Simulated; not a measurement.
# Cu4Zn4, PBE: a self-consistent calculation at fixed positions

Program: an electronic-structure code (development build), plane waves with its own PAW datasets. The cell is strained, with displaced atoms. It was generated, and needn't be a real material.

## Input

Lengths are in Å, energies in eV and positions fractional. Keys for the starting density, mixing and convergence are left out.

```yaml
crystal:
  lattice:
    - [2.957202, 0.004937, -2.925941]
    - [0.021665, 5.897204, 0.01179]
    - [2.960987, 0.016728, 2.929726]
  atoms:
    - { symbol: Cu, position: [0.013881, 0.005018, 0.993579] }
    - { symbol: Cu, position: [0.007432, 0.487933, 0.017639] }
    - { symbol: Cu, position: [0.496697, 0.994731, 0.489012] }
    - { symbol: Cu, position: [0.509023, 0.483359, 0.502671] }
    - { symbol: Zn, position: [0.028302, 0.247822, 0.482924] }
    - { symbol: Zn, position: [0.013857, 0.758451, 0.514665] }
    - { symbol: Zn, position: [0.498259, 0.262456, 0.985301] }
    - { symbol: Zn, position: [0.488169, 0.734713, 0.005421] }
kpoints:
  mp_grid: { grid: [4, 3, 4], shift: [0.5, 0.0, 0.0] }
magnetization:
  spin_polarized: false
scf:
  occupations: { method: fermi_dirac }
  lower_state_search: "off"
hamiltonian:
  pseudopotentials: { kind: paw }
  xc: pbe
basis:
  ecutwfc: 420
```

## Result

- Free energy: -39777.2300 eV per cell, -4972.1538 eV per atom (its zero depends on the PAW datasets)
- Energy extrapolated to zero smearing: -39777.1947 eV per cell
- Valence electrons: 124
- k-points at the start of the run: 24
- Spin: not polarised

Electrons near each atom are the smooth valence density's integral over a sphere (radii in Å: Cu 1.40, Zn 1.40). The spheres may overlap, only waves up to 11 Å⁻¹ are summed, and the values aren't ionic charges.

| Atom | Electrons |
|---|---|
| Cu 1 | 18.81 |
| Cu 2 | 18.85 |
| Cu 3 | 18.80 |
| Cu 4 | 18.85 |
| Zn 5 | 11.70 |
| Zn 6 | 11.61 |
| Zn 7 | 11.70 |
| Zn 8 | 11.63 |

Long-wave Fourier components of the smooth valence density, as its integral over the cell times exp(-iG·r), in electrons:

| h k l | d, Å | Re | Im |
|---|---|---|---|
| 0 1 0 | 5.897 | -1.03 | -3.18 |
| 0 0 1 | 4.165 | -0.02 | -1.59 |
| 1 0 0 | 4.160 | -0.21 | -5.03 |
| 0 1 1 | 3.415 | -2.80 | 0.47 |
| 1 1 0 | 3.403 | 1.83 | -2.22 |
| 1 -1 0 | 3.396 | 2.30 | -1.38 |
| 0 1 -1 | 3.389 | -1.38 | -1.52 |
| 1 0 1 | 2.959 | 24.3 | -1.84 |
| 0 2 0 | 2.949 | 24.2 | 5.62 |
| 1 0 -1 | 2.928 | 24.6 | -0.09 |
| 1 1 1 | 2.653 | -0.59 | 1.58 |
| 1 -1 1 | 2.637 | 2.75 | 6.25 |
| 1 -1 -1 | 2.627 | -2.85 | 0.03 |
| 1 1 -1 | 2.618 | 4.53 | -5.37 |

This state isn't known to be the ground state.
